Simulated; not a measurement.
# Tl4Se4, r2SCAN: a self-consistent calculation at fixed positions

Program: an electronic-structure code (development build), plane waves with its own PAW datasets. The cell is a slab in vacuum. It was generated, and needn't be a real material.

## Input

Lengths are in Å, energies in eV and positions fractional. Keys for the starting density, mixing and convergence are left out.

```yaml
crystal:
  lattice:
    - [6.82923, 0.0, 0.0]
    - [-1.83259, 6.480481, 0.0]
    - [0.0, 0.0, 20.74254046]
  atoms:
    - { symbol: Tl, position: [0.84677, 0.123143, 0.40978587] }
    - { symbol: Tl, position: [0.70032, 0.320849, 0.55904821] }
    - { symbol: Tl, position: [0.434895, 0.633436, 0.43650921] }
    - { symbol: Tl, position: [0.232784, 0.836592, 0.55652532] }
    - { symbol: Se, position: [0.797804, 0.550871, 0.41250267] }
    - { symbol: Se, position: [0.376232, 0.985238, 0.44135346] }
    - { symbol: Se, position: [0.812255, 0.840687, 0.59021413] }
    - { symbol: Se, position: [0.19602, 0.452466, 0.53318222] }
kpoints:
  mp_grid: { grid: [3, 3, 1], shift: [0.0, 0.5, 0.0] }
magnetization:
  spin_polarized: false
scf:
  occupations: { method: cold, width: 0.0138 }
  lower_state_search: "off"
hamiltonian:
  pseudopotentials: { kind: paw }
  xc: r2scan
efield:
  axis: 3
  dipole_correction: true
basis:
  ecutwfc: 500
```

## Result

- Free energy: -67746.2544 eV per cell, -8468.2818 eV per atom (its zero depends on the PAW datasets)
- Energy extrapolated to zero smearing: -67746.2547 eV per cell
- Valence electrons: 116
- k-points at the start of the run: 5
- Spin: not polarised

Electrons near each atom are the smooth valence density's integral over a sphere (radii in Å: Tl 1.40, Se 1.40). The spheres may overlap, only waves up to 11 Å⁻¹ are summed, and the values aren't ionic charges.

| Atom | Electrons |
|---|---|
| Tl 1 | 11.15 |
| Tl 2 | 11.11 |
| Tl 3 | 11.29 |
| Tl 4 | 11.23 |
| Se 5 | 14.83 |
| Se 6 | 15.00 |
| Se 7 | 14.72 |
| Se 8 | 14.96 |

Long-wave Fourier components of the smooth valence density, as its integral over the cell times exp(-iG·r), in electrons:

| h k l | d, Å | Re | Im |
|---|---|---|---|
| 0 0 1 | 20.742 | -104 | -4.91 |
| 0 0 2 | 10.371 | 70.9 | 7.46 |
| 0 0 3 | 6.914 | -28.6 | -6.37 |
| 1 0 0 | 6.572 | -1.53 | 7.95 |
| 0 1 0 | 6.481 | -3.94 | 14.1 |
| 1 0 1 | 6.265 | 4.81 | 1.70 |
| 1 0 -1 | 6.265 | 0.13 | -8.76 |
| 0 1 1 | 6.186 | 1.01 | -9.65 |
| 0 1 -1 | 6.186 | 7.88 | -14.3 |
| 1 0 2 | 5.551 | -8.44 | -17.5 |
| 1 0 -2 | 5.551 | -0.83 | 2.25 |
| 0 1 2 | 5.496 | -0.94 | 3.67 |
| 0 1 -2 | 5.496 | -10.5 | 9.05 |
| 1 -1 0 | 5.408 | -11.2 | -0.04 |

This state isn't known to be the ground state.
